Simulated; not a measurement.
# P3CSc4, r2SCAN: a self-consistent calculation at fixed positions

Program: an electronic-structure code (development build), plane waves with its own PAW datasets. The cell is a crystal's, with a point defect. It was generated, and needn't be a real material.

## Input

Lengths are in Å, energies in eV and positions fractional. Keys for the starting density, mixing and convergence are left out.

```yaml
crystal:
  lattice:
    - [-2.657994, -0.079571, 2.691751]
    - [2.52631, -5.276081, 2.71921]
    - [2.580254, 5.170882, 2.454869]
  atoms:
    - { symbol: P, position: [0.978872, 0.247757, 0.741624] }
    - { symbol: C, position: [0.999576, 0.751028, 0.246346] }
    - { symbol: P, position: [0.484569, 0.258162, 0.25279] }
    - { symbol: P, position: [0.478308, 0.750136, 0.761414] }
    - { symbol: Sc, position: [0.007154, 0.004181, 0.009665] }
    - { symbol: Sc, position: [0.985664, 0.484233, 0.491157] }
    - { symbol: Sc, position: [0.507078, 0.992694, 0.492368] }
    - { symbol: Sc, position: [0.510771, 0.500712, 0.00343] }
kpoints:
  mp_grid: { grid: [5, 3, 3], shift: [0.5, 0.0, 0.0] }
magnetization:
  spin_polarized: false
scf:
  occupations: { method: fermi_dirac, width: 0.0124 }
  lower_state_search: "off"
hamiltonian:
  pseudopotentials: { kind: paw }
  xc: r2scan
basis:
  ecutwfc: 500
```

## Result

- Free energy: -11100.7838 eV per cell, -1387.5980 eV per atom (its zero depends on the PAW datasets)
- Energy extrapolated to zero smearing: -11100.7831 eV per cell
- Valence electrons: 63
- k-points at the start of the run: 23
- Spin: not polarised

Electrons near each atom are the smooth valence density's integral over a sphere (radii in Å: P 1.39, C 1.06, Sc 1.40). The spheres may overlap, only waves up to 11 Å⁻¹ are summed, and the values aren't ionic charges.

| Atom | Electrons |
|---|---|
| P 1 | 4.76 |
| C 2 | 3.39 |
| P 3 | 4.84 |
| P 4 | 4.71 |
| Sc 5 | 9.58 |
| Sc 6 | 9.61 |
| Sc 7 | 9.50 |
| Sc 8 | 9.54 |

Long-wave Fourier components of the smooth valence density, as its integral over the cell times exp(-iG·r), in electrons:

| h k l | d, Å | Re | Im |
|---|---|---|---|
| 0 1 0 | 6.044 | -0.10 | -1.04 |
| 0 0 1 | 5.886 | 0.10 | -1.38 |
| 0 1 -1 | 5.218 | 0.19 | 0.95 |
| 1 0 0 | 3.780 | 0.23 | 0.91 |
| 0 1 1 | 3.633 | 0.22 | 0.61 |
| 1 1 0 | 3.256 | 0.64 | -1.78 |
| 1 0 -1 | 3.201 | 0.01 | -0.05 |
| 0 2 -1 | 3.173 | -0.30 | -1.56 |
| 1 0 1 | 3.160 | -0.32 | -1.54 |
| 1 -1 0 | 3.156 | -0.20 | -0.39 |
| 1 1 -1 | 3.125 | 17.4 | -0.53 |
| 0 1 -2 | 3.104 | 0.35 | -0.34 |
| 0 2 0 | 3.022 | 17.1 | 1.64 |
| 1 -1 1 | 3.002 | 17.1 | -1.82 |

This state isn't known to be the ground state.
